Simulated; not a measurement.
# Pd, PBE: a self-consistent calculation at fixed positions

Program: an electronic-structure code (development build), plane waves with its own PAW datasets. The system is an isolated atom, molecule or cluster in a periodic box.

## Input

Lengths are in Å, energies in eV and positions fractional. Keys for the starting density, mixing and convergence are left out.

```yaml
crystal:
  lattice:
    - [6.321408, 0.0, 0.0]
    - [0.0, 7.852315, 0.0]
    - [0.0, 0.0, 8.118629]
  atoms:
    - { symbol: Pd, position: [0.678316, 0.783583, 0.251487] }
kpoints:
  mp_grid: { grid: [1, 1, 1], shift: [0.0, 0.0, 0.0] }
magnetization:
  spin_polarized: false
scf:
  occupations: { method: fermi_dirac }
  lower_state_search: "off"
hamiltonian:
  pseudopotentials: { kind: paw }
  xc: pbe
basis:
  ecutwfc: 420
```

## Result

- Free energy: -6969.1842 eV per cell, -6969.1842 eV per atom (its zero depends on the PAW datasets)
- Energy extrapolated to zero smearing: -6969.1333 eV per cell
- Valence electrons: 18
- k-points at the start of the run: 1
- Spin: not polarised

Electrons near each atom are the smooth valence density's integral over a sphere (radii in Å: Pd 1.40). The spheres may overlap, only waves up to 11 Å⁻¹ are summed, and the values aren't ionic charges.

| Atom | Electrons |
|---|---|
| Pd 1 | 16.96 |

Long-wave Fourier components of the smooth valence density, as its integral over the cell times exp(-iG·r), in electrons:

| h k l | d, Å | Re | Im |
|---|---|---|---|
| 0 0 1 | 8.119 | -0.16 | -16.9 |
| 0 1 0 | 7.852 | 3.52 | 16.4 |
| 1 0 0 | 6.321 | -7.05 | 14.6 |
| 0 1 1 | 5.644 | 15.4 | -3.46 |
| 0 1 -1 | 5.644 | -15.5 | 3.17 |
| 1 0 1 | 4.988 | 13.8 | 6.51 |
| 1 0 -1 | 4.988 | -13.7 | -6.77 |
| 1 1 0 | 4.924 | -14.8 | -3.60 |
| 1 -1 0 | 4.924 | 12.0 | 9.33 |
| 1 1 1 | 4.210 | -3.27 | 14.0 |
| 1 1 -1 | 4.210 | 3.53 | -13.9 |
| 1 -1 1 | 4.210 | 8.71 | -11.4 |
| 1 -1 -1 | 4.210 | -8.92 | 11.2 |
| 0 0 2 | 4.059 | -14.1 | 0.26 |

This state isn't known to be the ground state.
